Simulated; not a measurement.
# Pd10B4, r2SCAN: a self-consistent calculation at fixed positions

Program: an electronic-structure code (development build), plane waves with its own PAW datasets. The cell matches entry 1510808 of the Crystallography Open Database, at 1.036 times its volume per atom.

## Input

Lengths are in Å, energies in eV and positions fractional. Keys for the starting density, mixing and convergence are left out.

```yaml
crystal:
  lattice:
    - [0.0, 5.014385, 0.0]
    - [6.469619, -2.507193, 0.0]
    - [0.677736, 0.0, -5.495948]
  atoms:
    - { symbol: Pd, position: [0.5727, 0.0, 0.75] }
    - { symbol: Pd, position: [0.4273, 0.0, 0.25] }
    - { symbol: Pd, position: [0.7853, 0.4254, 0.6862] }
    - { symbol: Pd, position: [0.3599, 0.5746, 0.8138] }
    - { symbol: Pd, position: [0.2147, 0.5746, 0.3138] }
    - { symbol: Pd, position: [0.6401, 0.4254, 0.1862] }
    - { symbol: B, position: [0.417, 0.212, 0.923] }
    - { symbol: B, position: [0.205, 0.788, 0.577] }
    - { symbol: B, position: [0.583, 0.788, 0.077] }
    - { symbol: B, position: [0.795, 0.212, 0.423] }
    - { symbol: Pd, position: [0.191, 0.1916, 0.5787] }
    - { symbol: Pd, position: [0.9994, 0.8084, 0.9213] }
    - { symbol: Pd, position: [0.809, 0.8084, 0.4213] }
    - { symbol: Pd, position: [0.0006, 0.1916, 0.0787] }
kpoints:
  mp_grid: { grid: [4, 3, 4], shift: [0.5, 0.5, 0.5] }
magnetization:
  spin_polarized: false
scf:
  occupations: { method: fermi_dirac }
  lower_state_search: "off"
hamiltonian:
  pseudopotentials: { kind: paw }
  xc: r2scan
basis:
  ecutwfc: 500
```

## Result

- Free energy: -70487.1350 eV per cell, -5034.7954 eV per atom (its zero depends on the PAW datasets)
- Energy extrapolated to zero smearing: -70487.0547 eV per cell
- Valence electrons: 192
- k-points at the start of the run: 24
- Spin: not polarised

Electrons near each atom are the smooth valence density's integral over a sphere (radii in Å: Pd 1.40, B 1.15). The spheres may overlap, only waves up to 11 Å⁻¹ are summed, and the values aren't ionic charges.

| Atom | Electrons |
|---|---|
| Pd 1 | 17.69 |
| Pd 2 | 17.69 |
| Pd 3 | 17.47 |
| Pd 4 | 17.47 |
| Pd 5 | 17.47 |
| Pd 6 | 17.47 |
| B 7 | 2.88 |
| B 8 | 2.88 |
| B 9 | 2.88 |
| B 10 | 2.88 |
| Pd 11 | 17.42 |
| Pd 12 | 17.42 |
| Pd 13 | 17.42 |
| Pd 14 | 17.42 |

Long-wave Fourier components of the smooth valence density, as its integral over the cell times exp(-iG·r), in electrons:

| h k l | d, Å | Re | Im |
|---|---|---|---|
| 0 1 0 | 6.421 | 0.12 | 0.00 |
| 1 0 0 | 4.671 | -0.98 | 0.00 |
| 1 -1 0 | 4.671 | -0.98 | 0.00 |
| 1 0 1 | 3.640 | -0.09 | 0.00 |
| 1 -1 -1 | 3.640 | 0.09 | 0.00 |
| 1 0 -1 | 3.483 | 5.31 | 0.00 |
| 1 -1 1 | 3.483 | -5.31 | 0.00 |
| 1 1 0 | 3.256 | -1.98 | 0.00 |
| 1 -2 0 | 3.256 | -1.98 | 0.00 |
| 0 2 0 | 3.211 | 11.8 | 0.00 |
| 1 1 1 | 2.923 | 22.4 | 0.00 |
| 1 -2 -1 | 2.923 | -22.4 | 0.00 |
| 0 0 2 | 2.748 | -25.4 | 0.00 |
| 1 1 -1 | 2.693 | 24.3 | 0.00 |

This state isn't known to be the ground state.
